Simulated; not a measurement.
# C4Li3, a composed functional: a self-consistent calculation at fixed positions

Program: an electronic-structure code (development build), plane waves with its own PAW datasets. The cell is a crystal's, with a point defect. It was generated, and needn't be a real material.

## Input

Lengths are in Å, energies in eV and positions fractional. Keys for the starting density, mixing and convergence are left out.

```yaml
crystal:
  lattice:
    - [-1.848164, 2.347519, 2.497454]
    - [3.709159, -0.315179, 5.283725]
    - [1.801815, 2.592625, -2.746501]
  atoms:
    - { symbol: C, position: [0.105419, 0.998885, 0.118498] }
    - { symbol: C, position: [0.660372, 0.502284, 0.6494] }
    - { symbol: C, position: [0.870174, 0.987491, 0.856275] }
    - { symbol: C, position: [0.399749, 0.498691, 0.371528] }
    - { symbol: Li, position: [0.606165, 0.115815, 0.363613] }
    - { symbol: Li, position: [0.907964, 0.37358, 0.131292] }
    - { symbol: Li, position: [0.446894, 0.864278, 0.616956] }
kpoints:
  mp_grid: { grid: [5, 3, 5], shift: [0.5, 0.0, 0.5] }
magnetization:
  spin_polarized: false
scf:
  occupations: { method: fermi_dirac }
  lower_state_search: "off"
hamiltonian:
  pseudopotentials: { kind: paw }
  xc: { exchange: { b88: 0.67, pbe: 0.33 }, correlation: pbe }
total_charge: 1
basis:
  ecutwfc: 420
```

## Result

- Free energy: -1615.5820 eV per cell, -230.7974 eV per atom (its zero depends on the PAW datasets)
- Energy extrapolated to zero smearing: -1615.4608 eV per cell
- Valence electrons: 24
- k-points at the start of the run: 38
- Spin: not polarised

Electrons near each atom are the smooth valence density's integral over a sphere (radii in Å: C 1.06, Li 1.40). The spheres may overlap, only waves up to 11 Å⁻¹ are summed, and the values aren't ionic charges.

| Atom | Electrons |
|---|---|
| C 1 | 4.12 |
| C 2 | 3.75 |
| C 3 | 4.16 |
| C 4 | 3.81 |
| Li 5 | 2.81 |
| Li 6 | 2.78 |
| Li 7 | 2.97 |

Long-wave Fourier components of the smooth valence density, as its integral over the cell times exp(-iG·r), in electrons:

| h k l | d, Å | Re | Im |
|---|---|---|---|
| 0 1 0 | 6.050 | 1.83 | -1.23 |
| 0 0 1 | 3.889 | -1.22 | -1.15 |
| 0 1 -1 | 3.788 | 7.80 | -1.98 |
| 1 0 0 | 3.723 | -1.39 | 2.71 |
| 1 1 0 | 3.416 | 5.61 | -1.92 |
| 1 1 -1 | 3.146 | -0.51 | -0.44 |
| 0 2 0 | 3.025 | 9.18 | 2.21 |
| 1 0 -1 | 2.998 | 10.4 | 1.04 |
| 1 -1 0 | 2.972 | 1.28 | 0.81 |
| 0 1 1 | 2.921 | 0.16 | -0.17 |
| 0 2 -1 | 2.796 | 1.62 | 1.17 |
| 1 2 -1 | 2.621 | 2.70 | 0.48 |
| 1 2 0 | 2.549 | 0.80 | 2.18 |
| 1 0 1 | 2.460 | 4.62 | -0.68 |

This state isn't known to be the ground state.
